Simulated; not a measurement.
# Ni4Mn4, a composed functional: a self-consistent calculation at fixed positions

Program: an electronic-structure code (development build), plane waves with its own PAW datasets. The cell is strained, with displaced atoms. It was generated, and needn't be a real material.

## Input

Lengths are in Å, energies in eV and positions fractional. Keys for the starting density, mixing and convergence are left out.

```yaml
crystal:
  lattice:
    - [5.866029, -0.054572, 0.032567]
    - [-0.054572, 5.978427, -0.032038]
    - [0.016284, -0.016019, 2.911386]
  atoms:
    - { symbol: Ni, position: [0.236366, 0.254901, 0.568847] }
    - { symbol: Ni, position: [0.206301, 0.744739, 0.526715] }
    - { symbol: Ni, position: [0.724712, 0.251382, 0.479637] }
    - { symbol: Ni, position: [0.745199, 0.751673, 0.565195] }
    - { symbol: Mn, position: [0.009539, 0.027137, 0.007783] }
    - { symbol: Mn, position: [0.01055, 0.508576, 0.045506] }
    - { symbol: Mn, position: [0.48835, 0.048071, 0.032848] }
    - { symbol: Mn, position: [0.48816, 0.501796, 0.0409] }
kpoints:
  mp_grid: { grid: [3, 3, 6], shift: [0.0, 0.0, 0.0] }
magnetization:
  spin_polarized: false
scf:
  occupations: { method: cold, width: 0.2432 }
  lower_state_search: "off"
hamiltonian:
  pseudopotentials: { kind: paw }
  xc: { exchange: { b88: 0.11, rpbe: 0.89 }, correlation: pbe }
basis:
  ecutwfc: 420
```

## Result

- Free energy: -38990.9151 eV per cell, -4873.8644 eV per atom (its zero depends on the PAW datasets)
- Energy extrapolated to zero smearing: -38990.9173 eV per cell
- Valence electrons: 132
- k-points at the start of the run: 28
- Spin: not polarised

Electrons near each atom are the smooth valence density's integral over a sphere (radii in Å: Ni 1.38, Mn 1.40). The spheres may overlap, only waves up to 11 Å⁻¹ are summed, and the values aren't ionic charges.

| Atom | Electrons |
|---|---|
| Ni 1 | 17.98 |
| Ni 2 | 17.77 |
| Ni 3 | 17.82 |
| Ni 4 | 17.56 |
| Mn 5 | 14.58 |
| Mn 6 | 14.65 |
| Mn 7 | 14.57 |
| Mn 8 | 14.55 |

Long-wave Fourier components of the smooth valence density, as the integral over the cell of the density times exp(-iG·r), in electrons:

| h k l | d, Å | Re | Im |
|---|---|---|---|
| 0 1 0 | 5.977 | -1.82 | -5.44 |
| 1 0 0 | 5.865 | 2.81 | -3.22 |
| 1 -1 0 | 4.225 | 1.30 | -5.81 |
| 1 1 0 | 4.149 | -0.82 | 8.05 |
| 0 2 0 | 2.989 | -15.3 | -10.3 |
| 2 0 0 | 2.933 | -10.4 | -14.0 |
| 0 0 1 | 2.911 | -11.2 | 3.44 |
| 1 -2 0 | 2.683 | 0.18 | -4.12 |
| 2 -1 0 | 2.652 | -1.36 | 3.13 |
| 1 2 0 | 2.643 | -2.21 | -1.68 |
| 0 1 -1 | 2.628 | 4.65 | -6.46 |
| 1 0 1 | 2.619 | 1.46 | -0.76 |
| 2 1 0 | 2.614 | 1.70 | -2.37 |
| 0 1 1 | 2.606 | -3.27 | -1.25 |

This state isn't known to be the ground state. Spin polarisation was switched off, and a magnetic state may lie much lower.
